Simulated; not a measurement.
# PrCuGa3, PBE: a self-consistent calculation at fixed positions

Program: an electronic-structure code (development build), plane waves with its own PAW datasets. The cell is disordered. It was generated, and needn't be a real material.

## Input

Lengths are in Å, energies in eV and positions fractional. Keys for the starting density, mixing and convergence are left out.

```yaml
crystal:
  lattice:
    - [4.263312, -0.386379, -0.323214]
    - [-0.490653, 4.485271, -1.294603]
    - [0.014231, 0.207784, 4.856401]
  atoms:
    - { symbol: Pr, position: [0.247717, 0.016066, 0.884477] }
    - { symbol: Cu, position: [0.935548, 0.71833, 0.288983] }
    - { symbol: Ga, position: [0.622734, 0.107182, 0.4311] }
    - { symbol: Ga, position: [0.656033, 0.576661, 0.798242] }
    - { symbol: Ga, position: [0.170426, 0.341363, 0.455607] }
kpoints:
  mp_grid: { grid: [4, 4, 4], shift: [0.0, 0.5, 0.0] }
magnetization:
  spin_polarized: false
scf:
  occupations: { method: fermi_dirac }
  lower_state_search: "off"
hamiltonian:
  pseudopotentials: { kind: paw }
  xc: pbe
basis:
  ecutwfc: 420
```

## Result

- Free energy: -24908.3863 eV per cell, -4981.6773 eV per atom (its zero depends on the PAW datasets)
- Energy extrapolated to zero smearing: -24908.1777 eV per cell
- Valence electrons: 71
- k-points at the start of the run: 32
- Spin: not polarised

Electrons near each atom are the smooth valence density's integral over a sphere (radii in Å: Pr 1.40, Cu 1.40, Ga 1.40). The spheres may overlap, only waves up to 11 Å⁻¹ are summed, and the values aren't ionic charges.

| Atom | Electrons |
|---|---|
| Pr 1 | 10.52 |
| Cu 2 | 18.56 |
| Ga 3 | 12.36 |
| Ga 4 | 12.23 |
| Ga 5 | 12.41 |

Long-wave Fourier components of the smooth valence density, as its integral over the cell times exp(-iG·r), in electrons:

| h k l | d, Å | Re | Im |
|---|---|---|---|
| 0 0 1 | 4.690 | -14.7 | -7.61 |
| 0 1 0 | 4.477 | -1.77 | 4.70 |
| 1 0 0 | 4.200 | 6.78 | 5.18 |
| 0 1 -1 | 3.744 | -4.51 | 13.5 |
| 1 -1 0 | 3.409 | 7.39 | -16.7 |
| 1 0 -1 | 3.336 | -6.01 | 15.2 |
| 1 0 1 | 2.956 | -0.51 | -17.4 |
| 0 1 1 | 2.894 | 6.20 | 6.81 |
| 1 -1 1 | 2.889 | 2.49 | -2.51 |
| 1 1 0 | 2.805 | -17.3 | 7.29 |
| 1 1 -1 | 2.709 | -15.0 | -28.2 |
| 1 -1 -1 | 2.642 | 9.40 | -16.3 |
| 0 0 2 | 2.345 | -5.68 | 24.0 |
| 0 1 -2 | 2.333 | 9.10 | -23.3 |

This state isn't known to be the ground state.
